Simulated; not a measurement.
# TmCo, a composed functional: a self-consistent calculation at fixed positions

Program: an electronic-structure code (development build), plane waves with its own PAW datasets. The cell is a known structure type with other elements put in, then strained and with its atoms displaced. It was generated, and needn't be a real material.

## Input

Lengths are in Å, energies in eV and positions fractional. Keys for the starting density, mixing and convergence are left out.

```yaml
crystal:
  lattice:
    - [0.02637, 2.587965, 2.592435]
    - [2.625452, -0.005589, 2.624394]
    - [2.618809, 2.61328, 0.001054]
  atoms:
    - { symbol: Tm, position: [0.002577, 0.019918, 0.980881] }
    - { symbol: Co, position: [0.478121, 0.491043, 0.517435] }
kpoints:
  mp_grid: { grid: [6, 6, 6], shift: [0.0, 0.0, 0.5] }
magnetization:
  spin_polarized: false
scf:
  occupations: { method: fermi_dirac, width: 0.0431 }
  lower_state_search: "off"
hamiltonian:
  pseudopotentials: { kind: paw }
  xc: { exchange: { pbe: 0.11, rpw86: 0.89 }, correlation: pbe }
basis:
  ecutwfc: 420
```

## Result

- Free energy: -18120.5775 eV per cell, -9060.2887 eV per atom (its zero depends on the PAW datasets)
- Energy extrapolated to zero smearing: -18120.5298 eV per cell
- Valence electrons: 40
- k-points at the start of the run: 108
- Spin: not polarised

Electrons near each atom are the smooth valence density's integral over a sphere (radii in Å: Tm 1.40, Co 1.39). The spheres may overlap, only waves up to 11 Å⁻¹ are summed, and the values aren't ionic charges.

| Atom | Electrons |
|---|---|
| Tm 1 | 21.25 |
| Co 2 | 16.83 |

Long-wave Fourier components of the smooth valence density, as its integral over the cell times exp(-iG·r), in electrons:

| h k l | d, Å | Re | Im |
|---|---|---|---|
| 0 1 0 | 3.027 | 3.01 | -2.70 |
| 1 1 1 | 3.018 | 3.14 | -1.41 |
| 0 0 1 | 3.017 | 3.07 | 3.29 |
| 1 0 0 | 2.978 | 3.19 | -1.99 |
| 0 1 1 | 2.609 | 26.1 | -0.69 |
| 1 1 0 | 2.608 | 25.7 | 0.23 |
| 1 0 1 | 2.603 | 26.0 | 1.82 |
| 1 2 1 | 1.856 | 19.5 | -0.30 |
| 0 1 -1 | 1.853 | 19.2 | -1.11 |
| 1 1 2 | 1.850 | 19.5 | 0.82 |
| 1 -1 0 | 1.836 | 19.3 | 1.87 |
| 1 0 -1 | 1.833 | 19.0 | 0.74 |
| 2 1 1 | 1.831 | 19.2 | 1.56 |
| 1 2 0 | 1.582 | 1.09 | -4.18 |

This state isn't known to be the ground state.
